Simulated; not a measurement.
# Rh4Se8S, a composed functional: a self-consistent calculation at fixed positions

Program: an electronic-structure code (development build), plane waves with its own PAW datasets. The cell is a crystal's, with a point defect. It was generated, and needn't be a real material.

## Input

Lengths are in Å, energies in eV and positions fractional. Keys for the starting density, mixing and convergence are left out.

```yaml
crystal:
  lattice:
    - [6.413309, -0.172278, -0.014247]
    - [-0.172278, 6.140099, -0.008081]
    - [-0.014247, -0.008081, 6.260529]
  atoms:
    - { symbol: Rh, position: [0.977754, 0.999645, 0.984631] }
    - { symbol: Rh, position: [0.501006, 0.978568, 0.515875] }
    - { symbol: Rh, position: [0.50072, 0.498056, 0.988601] }
    - { symbol: Rh, position: [0.010156, 0.508783, 0.511528] }
    - { symbol: Se, position: [0.358499, 0.372548, 0.381883] }
    - { symbol: Se, position: [0.136466, 0.609198, 0.920805] }
    - { symbol: Se, position: [0.89648, 0.122608, 0.638454] }
    - { symbol: Se, position: [0.625964, 0.902518, 0.09358] }
    - { symbol: Se, position: [0.628408, 0.624036, 0.626432] }
    - { symbol: Se, position: [0.858299, 0.382793, 0.108064] }
    - { symbol: Se, position: [0.119618, 0.87047, 0.408283] }
    - { symbol: Se, position: [0.373855, 0.121111, 0.862806] }
    - { symbol: S, position: [0.755336, 0.416105, 0.824141] }
kpoints:
  mp_grid: { grid: [3, 3, 3], shift: [0.0, 0.5, 0.0] }
magnetization:
  spin_polarized: false
scf:
  occupations: { method: fermi_dirac, width: 0.0317 }
  lower_state_search: "off"
hamiltonian:
  pseudopotentials: { kind: paw }
  xc:
    exchange: { pbe: { weight: 1.0, kappa: 0.581, mu: 0.1102 } }
    correlation: pbe
total_charge: -2
basis:
  ecutwfc: 420
```

## Result

- Free energy: -69395.7964 eV per cell, -5338.1382 eV per atom (its zero depends on the PAW datasets)
- Energy extrapolated to zero smearing: -69395.7815 eV per cell
- Valence electrons: 204
- k-points at the start of the run: 14
- Spin: not polarised

Electrons near each atom are the smooth valence density's integral over a sphere (radii in Å: Rh 1.40, Se 1.40, S 1.32). The spheres may overlap, only waves up to 11 Å⁻¹ are summed, and the values aren't ionic charges.

| Atom | Electrons |
|---|---|
| Rh 1 | 16.39 |
| Rh 2 | 16.27 |
| Rh 3 | 16.87 |
| Rh 4 | 16.38 |
| Se 5 | 14.96 |
| Se 6 | 15.12 |
| Se 7 | 15.27 |
| Se 8 | 15.08 |
| Se 9 | 15.58 |
| Se 10 | 15.69 |
| Se 11 | 15.09 |
| Se 12 | 15.07 |
| S 13 | 6.96 |

Long-wave Fourier components of the smooth valence density, as its integral over the cell times exp(-iG·r), in electrons:

| h k l | d, Å | Re | Im |
|---|---|---|---|
| 1 0 0 | 6.406 | 1.20 | 4.52 |
| 0 0 1 | 6.261 | 5.29 | 14.0 |
| 0 1 0 | 6.133 | -3.90 | -1.67 |
| 1 -1 0 | 4.557 | -2.27 | 0.91 |
| 1 0 -1 | 4.488 | 2.87 | 9.76 |
| 1 0 1 | 4.467 | -7.05 | 7.77 |
| 0 1 -1 | 4.387 | -5.45 | -6.22 |
| 0 1 1 | 4.375 | -0.77 | -2.42 |
| 1 1 0 | 4.313 | 0.61 | -0.35 |
| 1 -1 -1 | 3.686 | 6.96 | -0.20 |
| 1 -1 1 | 3.682 | 9.14 | 5.60 |
| 1 1 -1 | 3.560 | 6.23 | 1.64 |
| 1 1 1 | 3.544 | 23.6 | 4.86 |
| 2 0 0 | 3.203 | 38.4 | 0.82 |

This state isn't known to be the ground state.
